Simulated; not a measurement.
# Rh2Ge2Sm, r2SCAN: a self-consistent calculation at fixed positions

Program: an electronic-structure code (development build), plane waves with its own PAW datasets. The cell matches entry 1537994 of the Crystallography Open Database, at 0.993 times its volume per atom.

## Input

Lengths are in Å, energies in eV and positions fractional. Keys for the starting density, mixing and convergence are left out.

```yaml
crystal:
  lattice:
    - [0.0, 4.116033, 0.0]
    - [4.116033, 0.0, 0.0]
    - [2.058017, 2.058017, -5.172475]
  atoms:
    - { symbol: Rh, position: [0.75, 0.25, 0.5] }
    - { symbol: Rh, position: [0.25, 0.75, 0.5] }
    - { symbol: Ge, position: [0.375, 0.375, 0.25] }
    - { symbol: Ge, position: [0.625, 0.625, 0.75] }
    - { symbol: Sm, position: [0.0, 0.0, 0.0] }
kpoints:
  mp_grid: { grid: [5, 5, 4], shift: [0.0, 0.0, 0.5] }
magnetization:
  spin_polarized: false
scf:
  occupations: { method: fermi_dirac }
  lower_state_search: standard
hamiltonian:
  pseudopotentials: { kind: paw }
  xc: r2scan
basis:
  ecutwfc: 500
```

## Result

- Free energy: -29694.2188 eV per cell, -5938.8438 eV per atom (its zero depends on the PAW datasets)
- Energy extrapolated to zero smearing: -29694.1341 eV per cell
- Valence electrons: 78
- k-points at the start of the run: 50 (the crystal's symmetry wasn't imposed)
- Spin: not polarised

Electrons near each atom are the smooth valence density's integral over a sphere (radii in Å: Rh 1.40, Ge 1.40, Sm 1.40). The spheres may overlap, only waves up to 11 Å⁻¹ are summed, and the values aren't ionic charges.

| Atom | Electrons |
|---|---|
| Rh 1 | 16.51 |
| Rh 2 | 16.51 |
| Ge 3 | 13.46 |
| Ge 4 | 13.46 |
| Sm 5 | 13.78 |

Long-wave Fourier components of the smooth valence density, as its integral over the cell times exp(-iG·r), in electrons:

| h k l | d, Å | Re | Im |
|---|---|---|---|
| 0 0 1 | 5.173 | -16.3 | 0.00 |
| 0 1 1 | 3.824 | -4.86 | 0.00 |
| 1 0 1 | 3.824 | -4.86 | 0.00 |
| 0 1 0 | 3.824 | -4.86 | 0.00 |
| 1 0 0 | 3.824 | -4.86 | 0.00 |
| 1 -1 0 | 2.910 | 6.46 | 0.00 |
| 1 1 1 | 2.910 | 6.46 | 0.00 |
| 0 1 2 | 2.643 | 20.2 | 0.00 |
| 1 0 2 | 2.643 | 20.2 | 0.00 |
| 0 1 -1 | 2.643 | 20.2 | 0.00 |
| 1 0 -1 | 2.643 | 20.2 | 0.00 |
| 0 0 2 | 2.586 | 8.11 | 0.00 |
| 1 1 2 | 2.537 | 25.4 | 0.00 |
| 1 -1 1 | 2.537 | 25.4 | 0.00 |

This state isn't known to be the ground state.
